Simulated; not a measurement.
# Y4Pd4Pb2, a composed functional: a self-consistent calculation at fixed positions

Program: an electronic-structure code (development build), plane waves with its own PAW datasets. The cell is a slab in vacuum. It was generated, and needn't be a real material.

## Input

Lengths are in Å, energies in eV and positions fractional. Keys for the starting density, mixing and convergence are left out.

```yaml
crystal:
  lattice:
    - [8.541044, 0.0, 0.0]
    - [0.048807, -7.774338, 0.0]
    - [0.0, 0.0, 14.914343]
  atoms:
    - { symbol: "Y", position: [0.519272, 0.209981, 0.19296] }
    - { symbol: "Y", position: [0.073479, 0.311645, 0.086437] }
    - { symbol: "Y", position: [0.211411, 0.839189, 0.122542] }
    - { symbol: "Y", position: [0.811552, 0.684979, 0.019874] }
    - { symbol: Pd, position: [0.748576, 0.384272, 0.144338] }
    - { symbol: Pd, position: [0.350409, 0.110062, 0.013254] }
    - { symbol: Pd, position: [0.988131, 0.650218, 0.200375] }
    - { symbol: Pd, position: [0.572346, 0.83841, 0.091258] }
    - { symbol: Pb, position: [0.881319, 0.997358, 0.161407] }
    - { symbol: Pb, position: [0.459285, 0.49606, 0.051393] }
kpoints:
  mp_grid: { grid: [2, 3, 1], shift: [0.5, 0.0, 0.0] }
magnetization:
  spin_polarized: false
scf:
  occupations: { method: methfessel_paxton, width: 0.0146 }
  lower_state_search: "off"
hamiltonian:
  pseudopotentials: { kind: paw }
  xc: { exchange: rpw86, correlation: pbe }
basis:
  ecutwfc: 420
```

## Result

- Free energy: -67598.8755 eV per cell, -6759.8876 eV per atom (its zero depends on the PAW datasets)
- Energy extrapolated to zero smearing: -67598.8749 eV per cell
- Valence electrons: 144
- k-points at the start of the run: 3
- Spin: not polarised

Electrons near each atom are the smooth valence density's integral over a sphere (radii in Å: Y 1.40, Pd 1.40, Pb 1.40). The spheres may overlap, only waves up to 11 Å⁻¹ are summed, and the values aren't ionic charges.

| Atom | Electrons |
|---|---|
| Y 1 | 8.87 |
| Y 2 | 8.71 |
| Y 3 | 8.78 |
| Y 4 | 8.84 |
| Pd 5 | 17.27 |
| Pd 6 | 17.09 |
| Pd 7 | 17.17 |
| Pd 8 | 17.20 |
| Pb 9 | 12.07 |
| Pb 10 | 12.03 |

Long-wave Fourier components of the smooth valence density, as its integral over the cell times exp(-iG·r), in electrons:

| h k l | d, Å | Re | Im |
|---|---|---|---|
| 0 0 1 | 14.914 | 99.7 | -81.7 |
| 1 0 0 | 8.541 | -6.42 | 13.8 |
| 0 1 0 | 7.774 | -0.53 | 4.69 |
| 0 0 2 | 7.457 | 17.0 | -89.2 |
| 1 0 1 | 7.412 | 2.03 | -4.96 |
| 1 0 -1 | 7.412 | -32.5 | 12.3 |
| 0 1 1 | 6.894 | 7.01 | 5.30 |
| 0 1 -1 | 6.894 | -2.74 | -1.66 |
| 1 1 0 | 5.767 | -16.7 | -0.96 |
| 1 -1 0 | 5.731 | -1.94 | -26.6 |
| 1 0 2 | 5.617 | -10.9 | -15.0 |
| 1 0 -2 | 5.617 | -44.4 | -16.1 |
| 0 1 2 | 5.382 | 10.3 | -0.86 |
| 0 1 -2 | 5.382 | 1.11 | -4.25 |

This state isn't known to be the ground state.
